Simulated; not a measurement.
# Sb2Rb2Mn2, r2SCAN: a self-consistent calculation at fixed positions

Program: an electronic-structure code (development build), plane waves with its own PAW datasets. The cell is strained, with displaced atoms. It was generated, and needn't be a real material.

## Input

Lengths are in Å, energies in eV and positions fractional. Keys for the starting density, mixing and convergence are left out.

```yaml
crystal:
  lattice:
    - [4.678063, 0.090759, -0.075636]
    - [0.090759, 4.769399, -0.020897]
    - [-0.135269, -0.037373, 8.614387]
  atoms:
    - { symbol: Sb, position: [0.993037, 0.442859, 0.159708] }
    - { symbol: Sb, position: [0.457412, 0.036529, 0.823019] }
    - { symbol: Rb, position: [0.993582, 0.533464, 0.655043] }
    - { symbol: Rb, position: [0.474974, 0.937163, 0.314424] }
    - { symbol: Mn, position: [0.918955, 0.034581, 0.957546] }
    - { symbol: Mn, position: [0.536392, 0.534795, 0.965098] }
kpoints:
  mp_grid: { grid: [4, 4, 2], shift: [0.0, 0.0, 0.5] }
magnetization:
  spin_polarized: false
scf:
  occupations: { method: fermi_dirac, width: 0.0382 }
  lower_state_search: "off"
hamiltonian:
  pseudopotentials: { kind: paw }
  xc: r2scan
basis:
  ecutwfc: 500
```

## Result

- Free energy: -27358.8792 eV per cell, -4559.8132 eV per atom (its zero depends on the PAW datasets)
- Energy extrapolated to zero smearing: -27358.8550 eV per cell
- Valence electrons: 78
- k-points at the start of the run: 16
- Spin: not polarised

Electrons near each atom are the smooth valence density's integral over a sphere (radii in Å: Sb 1.40, Rb 1.40, Mn 1.40). The spheres may overlap, only waves up to 11 Å⁻¹ are summed, and the values aren't ionic charges.

| Atom | Electrons |
|---|---|
| Sb 1 | 13.13 |
| Sb 2 | 13.30 |
| Rb 3 | 7.49 |
| Rb 4 | 7.48 |
| Mn 5 | 14.31 |
| Mn 6 | 14.18 |

Long-wave Fourier components of the smooth valence density, as the integral over the cell of the density times exp(-iG·r), in electrons:

| h k l | d, Å | Re | Im |
|---|---|---|---|
| 0 0 1 | 8.611 | 33.9 | 6.87 |
| 0 1 0 | 4.767 | 0.08 | -3.18 |
| 1 0 0 | 4.674 | -0.78 | 5.80 |
| 0 0 2 | 4.305 | 3.62 | 8.98 |
| 0 1 -1 | 4.184 | -0.01 | -14.4 |
| 1 0 -1 | 4.163 | -0.95 | 16.6 |
| 0 1 1 | 4.157 | 0.28 | 4.90 |
| 1 0 1 | 4.054 | -1.25 | -1.17 |
| 1 1 0 | 3.403 | -7.04 | -7.58 |
| 1 -1 0 | 3.275 | -7.41 | 5.53 |
| 1 0 -2 | 3.218 | 2.31 | 31.4 |
| 0 1 -2 | 3.208 | -2.07 | -21.9 |
| 1 1 -1 | 3.196 | 20.2 | -6.76 |
| 0 1 2 | 3.183 | -4.99 | 24.2 |

This state isn't known to be the ground state. Spin polarisation was switched off, and a magnetic state may lie much lower.
